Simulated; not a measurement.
# NdO3V, PBE: a self-consistent calculation at fixed positions

Program: an electronic-structure code (development build), plane waves with its own PAW datasets. The cell matches entry 4124859 of the Crystallography Open Database, at 1.042 times its volume per atom.

## Input

Lengths are in Å, energies in eV and positions fractional. Keys for the starting density, mixing and convergence are left out.

```yaml
crystal:
  lattice:
    - [3.943275, 0.0, 0.0]
    - [0.0, 3.943275, 0.0]
    - [0.0, 0.0, 3.943275]
  atoms:
    - { symbol: Nd, position: [0.0, 0.0, 0.0] }
    - { symbol: O, position: [0.5, 0.5, 0.0] }
    - { symbol: O, position: [0.0, 0.5, 0.5] }
    - { symbol: O, position: [0.5, 0.0, 0.5] }
    - { symbol: V, position: [0.5, 0.5, 0.5] }
kpoints:
  mp_grid: { grid: [5, 5, 5], shift: [0.5, 0.5, 0.5] }
magnetization:
  spin_polarized: false
scf:
  occupations: { method: fermi_dirac }
  lower_state_search: "off"
hamiltonian:
  pseudopotentials: { kind: paw }
  xc: pbe
basis:
  ecutwfc: 420
```

## Result

- Free energy: -11950.4856 eV per cell, -2390.0971 eV per atom (its zero depends on the PAW datasets)
- Energy extrapolated to zero smearing: -11950.1606 eV per cell
- Valence electrons: 45
- k-points at the start of the run: 10
- Spin: not polarised

Electrons near each atom are the smooth valence density's integral over a sphere (radii in Å: Nd 1.40, O 0.95, V 1.40). The spheres may overlap, only waves up to 11 Å⁻¹ are summed, and the values aren't ionic charges.

| Atom | Electrons |
|---|---|
| Nd 1 | 11.41 |
| O 2 | 5.69 |
| O 3 | 5.69 |
| O 4 | 5.69 |
| V 5 | 13.14 |

Long-wave Fourier components of the smooth valence density, as the integral over the cell of the density times exp(-iG·r), in electrons:

| h k l | d, Å | Re | Im |
|---|---|---|---|
| 0 0 1 | 3.943 | -6.17 | 0.00 |
| 0 1 0 | 3.943 | -6.17 | 0.00 |
| 1 0 0 | 3.943 | -6.17 | 0.00 |
| 0 1 1 | 2.788 | 9.52 | 0.00 |
| 0 1 -1 | 2.788 | 9.52 | 0.00 |
| 1 0 1 | 2.788 | 9.52 | 0.00 |
| 1 0 -1 | 2.788 | 9.52 | 0.00 |
| 1 1 0 | 2.788 | 9.52 | 0.00 |
| 1 -1 0 | 2.788 | 9.52 | 0.00 |
| 1 1 1 | 2.277 | 8.44 | 0.00 |
| 1 1 -1 | 2.277 | 8.44 | 0.00 |
| 1 -1 1 | 2.277 | 8.44 | 0.00 |
| 1 -1 -1 | 2.277 | 8.44 | 0.00 |
| 0 0 2 | 1.972 | 17.5 | 0.00 |

This state isn't known to be the ground state. Spin polarisation was switched off, and a magnetic state may lie much lower.
